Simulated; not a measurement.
# SrB6, a composed functional: a self-consistent calculation at fixed positions

Program: an electronic-structure code (development build), plane waves with its own PAW datasets. The cell is strained, with displaced atoms. It was generated, and needn't be a real material.

## Input

Lengths are in Å, energies in eV and positions fractional. Keys for the starting density, mixing and convergence are left out.

```yaml
crystal:
  lattice:
    - [4.203123, -0.148234, 0.015]
    - [-0.148234, 4.301654, -0.08177]
    - [0.015, -0.08177, 4.281906]
  atoms:
    - { symbol: Sr, position: [0.03273, 0.022521, 0.051283] }
    - { symbol: B, position: [0.435373, 0.514249, 0.186749] }
    - { symbol: B, position: [0.541904, 0.481584, 0.753376] }
    - { symbol: B, position: [0.174286, 0.49964, 0.482517] }
    - { symbol: B, position: [0.788501, 0.511784, 0.49488] }
    - { symbol: B, position: [0.498171, 0.242684, 0.526008] }
    - { symbol: B, position: [0.52888, 0.803335, 0.487139] }
kpoints:
  mp_grid: { grid: [3, 3, 3], shift: [0, 0, 0] }
magnetization:
  spin_polarized: false
scf:
  occupations: { method: gaussian, width: 0.0105 }
hamiltonian:
  pseudopotentials: { kind: paw }
  xc: { exchange: pbe, correlation: pbe, exx: { coeff: 0.128 } }
basis:
  ecutwfc: 420
```

## Result

The hybrid ran on the mesh above. Its free energy and density were then corrected to a 4×4×4 mesh, by adding the change that a PBE run showed between the two meshes.

- Free energy: -4481.0529 eV per cell, -640.1504 eV per atom (its zero depends on the PAW datasets)
- Valence electrons: 28
- k-points at the start of the run: 14
- Spin: not polarised

Electrons near each atom are the smooth valence density's integral over a sphere (radii in Å: Sr 1.40, B 1.15). The spheres may overlap, only waves up to 11 Å⁻¹ are summed, and the values aren't ionic charges.

| Atom | Electrons |
|---|---|
| Sr 1 | 8.06 |
| B 2 | 3.21 |
| B 3 | 3.86 |
| B 4 | 3.42 |
| B 5 | 3.85 |
| B 6 | 3.77 |
| B 7 | 3.23 |

Long-wave Fourier components of the smooth valence density, as its integral over the cell times exp(-iG·r), in electrons:

| h k l | d, Å | Re | Im |
|---|---|---|---|
| 0 1 0 | 4.292 | -1.19 | -0.96 |
| 0 0 1 | 4.279 | -1.38 | -2.03 |
| 1 0 0 | 4.196 | -0.36 | -1.07 |
| 1 -1 0 | 3.110 | 6.30 | -0.43 |
| 0 1 -1 | 3.089 | 5.91 | 0.85 |
| 1 0 1 | 3.004 | 4.33 | -3.46 |
| 1 0 -1 | 2.988 | 6.73 | 0.37 |
| 0 1 1 | 2.975 | 6.40 | -1.97 |
| 1 1 0 | 2.901 | 4.96 | -1.13 |
| 1 -1 1 | 2.554 | 6.12 | -0.73 |
| 1 -1 -1 | 2.479 | 3.44 | 1.04 |
| 1 1 -1 | 2.426 | 4.82 | -0.29 |
| 1 1 1 | 2.377 | 4.38 | -1.70 |
| 0 2 0 | 2.146 | 4.01 | -0.36 |

This state isn't known to be the ground state.
